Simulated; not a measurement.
# Bi2Li2F8, PBE: a self-consistent calculation at fixed positions

Program: an electronic-structure code (development build), plane waves with its own PAW datasets. The cell is strained, with displaced atoms. It was generated, and needn't be a real material.

## Input

Lengths are in Å, energies in eV and positions fractional. Keys for the starting density, mixing and convergence are left out.

```yaml
crystal:
  lattice:
    - [0.118017, 5.143164, -0.138987]
    - [5.243281, 0.118017, -0.035363]
    - [2.718404, 2.778977, -5.6881]
  atoms:
    - { symbol: Bi, position: [0.002593, 0.0155, 0.00282] }
    - { symbol: Bi, position: [0.761651, 0.240695, 0.503468] }
    - { symbol: Li, position: [0.472335, 0.489854, 0.009064] }
    - { symbol: Li, position: [0.239489, 0.748435, 0.483695] }
    - { symbol: F, position: [0.31558, 0.387534, 0.66905] }
    - { symbol: F, position: [0.120509, 0.262931, 0.178722] }
    - { symbol: F, position: [0.021391, 0.949921, 0.650681] }
    - { symbol: F, position: [0.705703, 0.580541, 0.145125] }
    - { symbol: F, position: [0.417215, 0.856312, 0.838902] }
    - { symbol: F, position: [0.620763, 0.972054, 0.335837] }
    - { symbol: F, position: [0.755435, 0.319054, 0.839678] }
    - { symbol: F, position: [0.048638, 0.680873, 0.346803] }
kpoints:
  mp_grid: { grid: [4, 4, 3], shift: [0.5, 0.0, 0.0] }
magnetization:
  spin_polarized: false
scf:
  occupations: { method: fermi_dirac }
  lower_state_search: "off"
hamiltonian:
  pseudopotentials: { kind: paw }
  xc: pbe
basis:
  ecutwfc: 420
```

## Result

- Free energy: -31677.7598 eV per cell, -2639.8133 eV per atom (its zero depends on the PAW datasets)
- Energy extrapolated to zero smearing: -31677.7598 eV per cell
- Valence electrons: 92
- k-points at the start of the run: 24
- Spin: not polarised

Electrons near each atom are the smooth valence density's integral over a sphere (radii in Å: Bi 1.40, Li 1.40, F 0.96). The spheres may overlap, only waves up to 11 Å⁻¹ are summed, and the values aren't ionic charges.

| Atom | Electrons |
|---|---|
| Bi 1 | 12.62 |
| Bi 2 | 12.58 |
| Li 3 | 3.87 |
| Li 4 | 4.06 |
| F 5 | 6.74 |
| F 6 | 6.77 |
| F 7 | 6.73 |
| F 8 | 6.70 |
| F 9 | 6.74 |
| F 10 | 6.73 |
| F 11 | 6.72 |
| F 12 | 6.73 |

Long-wave Fourier components of the smooth valence density, as the integral over the cell of the density times exp(-iG·r), in electrons:

| h k l | d, Å | Re | Im |
|---|---|---|---|
| 0 0 1 | 5.595 | -0.30 | -0.27 |
| 0 1 1 | 4.766 | 7.71 | 6.58 |
| 1 0 1 | 4.763 | 8.08 | -8.88 |
| 0 1 0 | 4.723 | 9.15 | -9.05 |
| 1 0 0 | 4.575 | 12.2 | 8.67 |
| 1 1 1 | 3.752 | 0.90 | -2.30 |
| 1 -1 0 | 3.587 | 0.13 | 2.71 |
| 1 1 2 | 3.186 | 19.5 | -0.66 |
| 1 0 2 | 3.097 | -0.23 | -0.59 |
| 1 -1 1 | 3.060 | 17.7 | -1.22 |
| 0 1 2 | 3.055 | -2.63 | 2.39 |
| 1 1 0 | 3.050 | 16.8 | -2.68 |
| 0 1 -1 | 3.022 | -4.33 | -1.61 |
| 1 -1 -1 | 2.981 | 15.0 | 0.44 |

This state isn't known to be the ground state.
